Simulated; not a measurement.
# OGa, PBE: a self-consistent calculation at fixed positions

Program: an electronic-structure code (development build), plane waves with its own PAW datasets. The system is an isolated atom, molecule or cluster in a periodic box.

## Input

Lengths are in Å, energies in eV and positions fractional. Keys for the starting density, mixing and convergence are left out.

```yaml
crystal:
  lattice:
    - [10.557384, 0.0, 0.0]
    - [0.0, 5.826496, 0.0]
    - [0.0, 0.0, 10.229877]
  atoms:
    - { symbol: O, position: [0.32351, 0.772439, 0.394559] }
    - { symbol: Ga, position: [0.241949, 0.723003, 0.620027] }
kpoints:
  mp_grid: { grid: [1, 1, 1], shift: [0.0, 0.0, 0.0] }
magnetization:
  spin_polarized: false
scf:
  occupations: { method: fermi_dirac }
  lower_state_search: "off"
hamiltonian:
  pseudopotentials: { kind: paw }
  xc: pbe
basis:
  ecutwfc: 420
```

## Result

- Free energy: -4345.0694 eV per cell, -2172.5347 eV per atom (its zero depends on the PAW datasets)
- Energy extrapolated to zero smearing: -4344.9454 eV per cell
- Valence electrons: 19
- k-points at the start of the run: 1
- Spin: not polarised

Electrons near each atom are the smooth valence density's integral over a sphere (radii in Å: O 0.95, Ga 1.40). The spheres may overlap, only waves up to 11 Å⁻¹ are summed, and the values aren't ionic charges.

| Atom | Electrons |
|---|---|
| O 1 | 5.22 |
| Ga 2 | 11.40 |

Long-wave Fourier components of the smooth valence density, as its integral over the cell times exp(-iG·r), in electrons:

| h k l | d, Å | Re | Im |
|---|---|---|---|
| 1 0 0 | 10.557 | -2.15 | -17.7 |
| 0 0 1 | 10.230 | -13.7 | 4.46 |
| 1 0 1 | 7.347 | 6.40 | 14.8 |
| 1 0 -1 | 7.347 | -3.02 | 10.6 |
| 0 1 0 | 5.827 | -1.10 | 16.9 |
| 2 0 0 | 5.279 | -14.4 | 3.33 |
| 0 0 2 | 5.115 | 1.95 | -5.44 |
| 1 1 0 | 5.101 | 15.3 | -0.75 |
| 1 -1 0 | 5.101 | -16.2 | 3.06 |
| 0 1 1 | 5.063 | -3.30 | -14.0 |
| 0 1 -1 | 5.063 | 4.73 | -10.4 |
| 2 0 1 | 4.691 | 13.8 | -7.96 |
| 2 0 -1 | 4.691 | 6.88 | 2.68 |
| 1 0 2 | 4.603 | -6.49 | -4.65 |

This state isn't known to be the ground state.
